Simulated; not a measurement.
# Li2Be2V2O8, PBE: a self-consistent calculation at fixed positions

Program: an electronic-structure code (development build), plane waves with its own PAW datasets. The cell is a known structure type with other elements put in, then strained and with its atoms displaced. It was generated, and needn't be a real material.

## Input

Lengths are in Å, energies in eV and positions fractional. Keys for the starting density, mixing and convergence are left out.

```yaml
crystal:
  lattice:
    - [2.871767, 4.347962, 0.015028]
    - [2.850799, -4.334136, -0.002036]
    - [-0.014342, -0.012421, -6.322672]
  atoms:
    - { symbol: Li, position: [0.662456, 0.333037, 0.753013] }
    - { symbol: Li, position: [0.334811, 0.666473, 0.250457] }
    - { symbol: Be, position: [0.004683, 0.999333, 0.998997] }
    - { symbol: Be, position: [0.999507, 0.990363, 0.503233] }
    - { symbol: V, position: [0.356093, 0.642674, 0.751055] }
    - { symbol: V, position: [0.639839, 0.357122, 0.251039] }
    - { symbol: O, position: [0.717153, 0.757368, 0.752325] }
    - { symbol: O, position: [0.280059, 0.240158, 0.252239] }
    - { symbol: O, position: [0.76137, 0.722547, 0.239832] }
    - { symbol: O, position: [0.248098, 0.284105, 0.749854] }
    - { symbol: O, position: [0.242042, 0.746663, 0.970061] }
    - { symbol: O, position: [0.75002, 0.241928, 0.467159] }
    - { symbol: O, position: [0.763161, 0.252292, 0.033404] }
    - { symbol: O, position: [0.249786, 0.755318, 0.535347] }
kpoints:
  mp_grid: { grid: [4, 4, 3], shift: [0.5, 0.0, 0.0] }
magnetization:
  spin_polarized: false
scf:
  occupations: { method: fermi_dirac }
  lower_state_search: "off"
hamiltonian:
  pseudopotentials: { kind: paw }
  xc: pbe
basis:
  ecutwfc: 420
```

## Result

- Free energy: -10968.2176 eV per cell, -783.4441 eV per atom (its zero depends on the PAW datasets)
- Energy extrapolated to zero smearing: -10968.2176 eV per cell
- Valence electrons: 84
- k-points at the start of the run: 24
- Spin: not polarised

Electrons near each atom are the smooth valence density's integral over a sphere (radii in Å: Li 1.40, Be 1.31, V 1.40, O 0.95). The spheres may overlap, only waves up to 11 Å⁻¹ are summed, and the values aren't ionic charges.

| Atom | Electrons |
|---|---|
| Li 1 | 3.35 |
| Li 2 | 3.34 |
| Be 3 | 1.24 |
| Be 4 | 1.20 |
| V 5 | 15.04 |
| V 6 | 14.83 |
| O 7 | 5.69 |
| O 8 | 5.69 |
| O 9 | 5.68 |
| O 10 | 5.70 |
| O 11 | 5.72 |
| O 12 | 5.71 |
| O 13 | 5.70 |
| O 14 | 5.74 |

Long-wave Fourier components of the smooth valence density, as its integral over the cell times exp(-iG·r), in electrons:

| h k l | d, Å | Re | Im |
|---|---|---|---|
| 0 0 1 | 6.323 | 0.46 | 0.00 |
| 1 0 0 | 4.789 | -14.5 | -0.23 |
| 0 1 0 | 4.767 | -14.6 | 0.09 |
| 1 -1 0 | 4.341 | -5.49 | 0.07 |
| 1 0 -1 | 3.828 | -14.8 | 0.62 |
| 0 1 -1 | 3.809 | 14.8 | 0.83 |
| 1 0 1 | 3.806 | 16.1 | 0.08 |
| 0 1 1 | 3.804 | -16.1 | 0.23 |
| 1 -1 -1 | 3.585 | 19.1 | 0.28 |
| 1 -1 1 | 3.572 | -18.5 | 0.04 |
| 0 0 2 | 3.161 | -21.4 | -0.37 |
| 1 1 0 | 2.861 | 20.0 | 0.54 |
| 1 0 -2 | 2.646 | 13.1 | 0.48 |
| 0 1 -2 | 2.637 | 12.0 | 0.09 |

This state isn't known to be the ground state.
